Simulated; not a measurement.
# Au4Mg2In2, a composed functional: a self-consistent calculation at fixed positions

Program: an electronic-structure code (development build), plane waves with its own PAW datasets. The cell is a known structure type with other elements put in, then strained and with its atoms displaced. It was generated, and needn't be a real material.

## Input

Lengths are in Å, energies in eV and positions fractional. Keys for the starting density, mixing and convergence are left out.

```yaml
crystal:
  lattice:
    - [2.214163, 3.847654, 0.02415]
    - [-2.291912, 3.892542, 0.022837]
    - [0.002547, 0.052634, 8.69792]
  atoms:
    - { symbol: Au, position: [0.380393, 0.288782, 0.091746] }
    - { symbol: Au, position: [0.642891, 0.62847, 0.55814] }
    - { symbol: Au, position: [0.248339, 0.402964, 0.427726] }
    - { symbol: Au, position: [0.625631, 0.762432, 0.898871] }
    - { symbol: Mg, position: [0.668944, 0.676458, 0.255678] }
    - { symbol: Mg, position: [0.239767, 0.38124, 0.711856] }
    - { symbol: In, position: [0.017559, 0.087233, 0.032816] }
    - { symbol: In, position: [0.107372, 0.971345, 0.44725] }
kpoints:
  mp_grid: { grid: [5, 5, 2], shift: [0.0, 0.5, 0.5] }
magnetization:
  spin_polarized: false
scf:
  occupations: { method: fermi_dirac }
  lower_state_search: "off"
hamiltonian:
  pseudopotentials: { kind: paw }
  xc: { exchange: { slater: 0.32, pbe: 0.68 }, correlation: lyp }
basis:
  ecutwfc: 420
```

## Result

- Free energy: -66943.7605 eV per cell, -8367.9701 eV per atom (its zero depends on the PAW datasets)
- Energy extrapolated to zero smearing: -66943.7196 eV per cell
- Valence electrons: 122
- k-points at the start of the run: 25
- Spin: not polarised

Electrons near each atom are the smooth valence density's integral over a sphere (radii in Å: Au 1.40, Mg 1.40, In 1.40). The spheres may overlap, only waves up to 11 Å⁻¹ are summed, and the values aren't ionic charges.

| Atom | Electrons |
|---|---|
| Au 1 | 18.20 |
| Au 2 | 18.25 |
| Au 3 | 18.44 |
| Au 4 | 17.91 |
| Mg 5 | 9.10 |
| Mg 6 | 9.05 |
| In 7 | 11.94 |
| In 8 | 12.28 |

Long-wave Fourier components of the smooth valence density, as its integral over the cell times exp(-iG·r), in electrons:

| h k l | d, Å | Re | Im |
|---|---|---|---|
| 0 0 1 | 8.697 | -5.53 | -7.19 |
| 0 0 2 | 4.349 | 31.9 | 1.33 |
| 0 1 0 | 3.928 | -16.2 | 1.10 |
| 1 1 0 | 3.869 | -22.5 | -10.3 |
| 1 0 0 | 3.860 | -16.0 | -10.3 |
| 0 1 1 | 3.587 | 6.85 | -9.67 |
| 0 1 -1 | 3.572 | 27.8 | -4.76 |
| 1 1 1 | 3.551 | 3.18 | -1.55 |
| 1 0 1 | 3.537 | -14.1 | 4.88 |
| 1 0 -1 | 3.519 | 2.05 | 11.0 |
| 1 1 -1 | 3.519 | -11.1 | 7.72 |
| 0 1 2 | 2.923 | -8.80 | 1.81 |
| 1 1 2 | 2.908 | 13.1 | -9.94 |
| 0 1 -2 | 2.907 | 22.0 | -8.84 |

This state isn't known to be the ground state.
